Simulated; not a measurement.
# La4Bi4, a composed functional: a self-consistent calculation at fixed positions

Program: an electronic-structure code (development build), plane waves with its own PAW datasets. The cell is a known structure type with other elements put in, at an estimated volume, with no exact symmetry. It was generated, and needn't be a real material.

## Input

Lengths are in Å, energies in eV and positions fractional. Keys for the starting density, mixing and convergence are left out.

```yaml
crystal:
  lattice:
    - [-3.30696322, 0.03957467, 3.24570045]
    - [3.29847535, -6.54423285, 3.15806425]
    - [3.5774038, 6.90230965, 3.59528938]
  atoms:
    - { symbol: La, position: [0.035412, 0.982755, 0.971062] }
    - { symbol: La, position: [0.961795, 0.494022, 0.513109] }
    - { symbol: La, position: [0.492934, 0.011494, 0.497022] }
    - { symbol: La, position: [0.537888, 0.49499, 0.991958] }
    - { symbol: Bi, position: [0.004635, 0.219537, 0.742701] }
    - { symbol: Bi, position: [0.017933, 0.719041, 0.243317] }
    - { symbol: Bi, position: [0.516067, 0.213944, 0.248074] }
    - { symbol: Bi, position: [0.55583, 0.735364, 0.74014] }
kpoints:
  mp_grid: { grid: [4, 3, 3], shift: [0.5, 0.5, 0.5] }
magnetization:
  spin_polarized: false
scf:
  occupations: { method: fermi_dirac }
  lower_state_search: "off"
hamiltonian:
  pseudopotentials: { kind: paw }
  xc: { exchange: { rpbe: 0.38, pbe: 0.62 }, correlation: pbesol }
basis:
  ecutwfc: 420
```

## Result

- Free energy: -74742.7252 eV per cell, -9342.8407 eV per atom (its zero depends on the PAW datasets)
- Energy extrapolated to zero smearing: -74742.7115 eV per cell
- Valence electrons: 104
- k-points at the start of the run: 18
- Spin: not polarised

Electrons near each atom are the smooth valence density's integral over a sphere (radii in Å: La 1.40, Bi 1.40). The spheres may overlap, only waves up to 11 Å⁻¹ are summed, and the values aren't ionic charges.

| Atom | Electrons |
|---|---|
| La 1 | 8.17 |
| La 2 | 8.18 |
| La 3 | 8.19 |
| La 4 | 8.14 |
| Bi 5 | 13.09 |
| Bi 6 | 13.00 |
| Bi 7 | 13.02 |
| Bi 8 | 13.10 |

Long-wave Fourier components of the smooth valence density, as its integral over the cell times exp(-iG·r), in electrons:

| h k l | d, Å | Re | Im |
|---|---|---|---|
| 0 0 1 | 8.109 | -0.88 | 2.66 |
| 0 1 0 | 7.552 | 1.69 | -0.02 |
| 0 1 -1 | 6.708 | -0.07 | 0.65 |
| 0 1 1 | 4.808 | -0.45 | 2.43 |
| 1 0 0 | 4.632 | 0.51 | 4.88 |
| 0 1 -2 | 4.177 | -2.45 | -3.29 |
| 0 0 2 | 4.054 | -18.2 | -1.39 |
| 1 0 -1 | 4.032 | 3.92 | -3.31 |
| 1 0 1 | 4.013 | -2.76 | 0.73 |
| 1 -1 0 | 3.994 | -0.14 | -5.59 |
| 0 2 -1 | 3.944 | 3.34 | 1.28 |
| 1 1 0 | 3.905 | -3.03 | -2.95 |
| 1 -1 1 | 3.844 | -16.1 | 10.6 |
| 1 1 -1 | 3.780 | -17.6 | -0.88 |

This state isn't known to be the ground state.
